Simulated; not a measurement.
# Pr2Rb2Ti2Se6, a composed functional +U: a self-consistent calculation at fixed positions

Program: an electronic-structure code (development build), plane waves with its own PAW datasets. The cell is a known structure type with other elements put in, at an estimated volume. It was generated, and needn't be a real material.

## Input

Lengths are in Å, energies in eV and positions fractional. Keys for the starting density, mixing and convergence are left out.

```yaml
crystal:
  lattice:
    - [4.2605114, 0.0, 0.0]
    - [2.1302562, -7.701611, 0.0]
    - [0.0, 0.0, -11.10025796]
  atoms:
    - { symbol: Pr, position: [0.0, 0.0, 0.0] }
    - { symbol: Pr, position: [0.0, 0.0, 0.5] }
    - { symbol: Rb, position: [0.74229, 0.51542, 0.75] }
    - { symbol: Rb, position: [0.25771, 0.48458, 0.25] }
    - { symbol: Ti, position: [0.46007, 0.07986, 0.75] }
    - { symbol: Ti, position: [0.53993, 0.92014, 0.25] }
    - { symbol: Se, position: [0.06055, 0.8789, 0.75] }
    - { symbol: Se, position: [0.93945, 0.1211, 0.25] }
    - { symbol: Se, position: [0.37708, 0.24584, 0.94766] }
    - { symbol: Se, position: [0.62292, 0.75416, 0.44766] }
    - { symbol: Se, position: [0.62292, 0.75416, 0.05234] }
    - { symbol: Se, position: [0.37708, 0.24584, 0.55234] }
kpoints:
  mp_grid: { grid: [5, 3, 2], shift: [0.0, 0.0, 0.0] }
magnetization:
  spin_polarized: false
scf:
  occupations: { method: fermi_dirac }
hamiltonian:
  pseudopotentials: { kind: paw }
  xc:
    exchange: { pbe: { weight: 1.0, kappa: 1.058, mu: 0.2616 } }
    correlation: { pbe: { weight: 1.0, beta: 0.0648 } }
  hubbard:
    projectors: all-electron-ortho-atomic
    sites: [{ species: Pr, l: f, u_eff: 5.87 }]
basis:
  ecutwfc: 420
```

## Result

- Free energy: -58573.2427 eV per cell, -4881.1036 eV per atom (its zero depends on the PAW datasets)
- Energy extrapolated to zero smearing: -58573.0640 eV per cell
- Valence electrons: 164
- k-points at the start of the run: 16
- Spin: not polarised

Electrons near each atom are the smooth valence density's integral over a sphere (radii in Å: Pr 1.40, Rb 1.40, Ti 1.40, Se 1.40). The spheres may overlap, only waves up to 11 Å⁻¹ are summed, and the values aren't ionic charges.

| Atom | Electrons |
|---|---|
| Pr 1 | 10.39 |
| Pr 2 | 10.39 |
| Rb 3 | 7.47 |
| Rb 4 | 7.47 |
| Ti 5 | 10.83 |
| Ti 6 | 10.83 |
| Se 7 | 15.16 |
| Se 8 | 15.16 |
| Se 9 | 15.11 |
| Se 10 | 15.11 |
| Se 11 | 15.11 |
| Se 12 | 15.11 |

Eigenvalues of the Hubbard occupation matrices (for one spin):

- Pr 1 4f: 0.00 0.01 0.01 0.01 0.01 0.02 0.99
- Pr 2 4f: 0.00 0.01 0.01 0.01 0.01 0.02 0.99

Long-wave Fourier components of the smooth valence density, as its integral over the cell times exp(-iG·r), in electrons:

| h k l | d, Å | Re | Im |
|---|---|---|---|
| 0 1 0 | 7.702 | 49.3 | 0.00 |
| 0 1 1 | 6.328 | 7.43 | 0.00 |
| 0 1 -1 | 6.328 | -7.43 | 0.00 |
| 0 0 2 | 5.550 | 2.51 | 0.00 |
| 0 1 2 | 4.503 | -5.40 | 0.00 |
| 0 1 -2 | 4.503 | -5.40 | 0.00 |
| 1 0 0 | 4.106 | -15.1 | 0.00 |
| 1 1 0 | 4.106 | -15.1 | 0.00 |
| 1 0 1 | 3.851 | 14.1 | 0.00 |
| 1 0 -1 | 3.851 | -14.1 | 0.00 |
| 1 1 1 | 3.851 | -14.1 | 0.00 |
| 1 1 -1 | 3.851 | 14.1 | 0.00 |
| 0 2 0 | 3.851 | -14.1 | 0.00 |
| 0 2 1 | 3.638 | -7.63 | 0.00 |

This state isn't known to be the ground state.
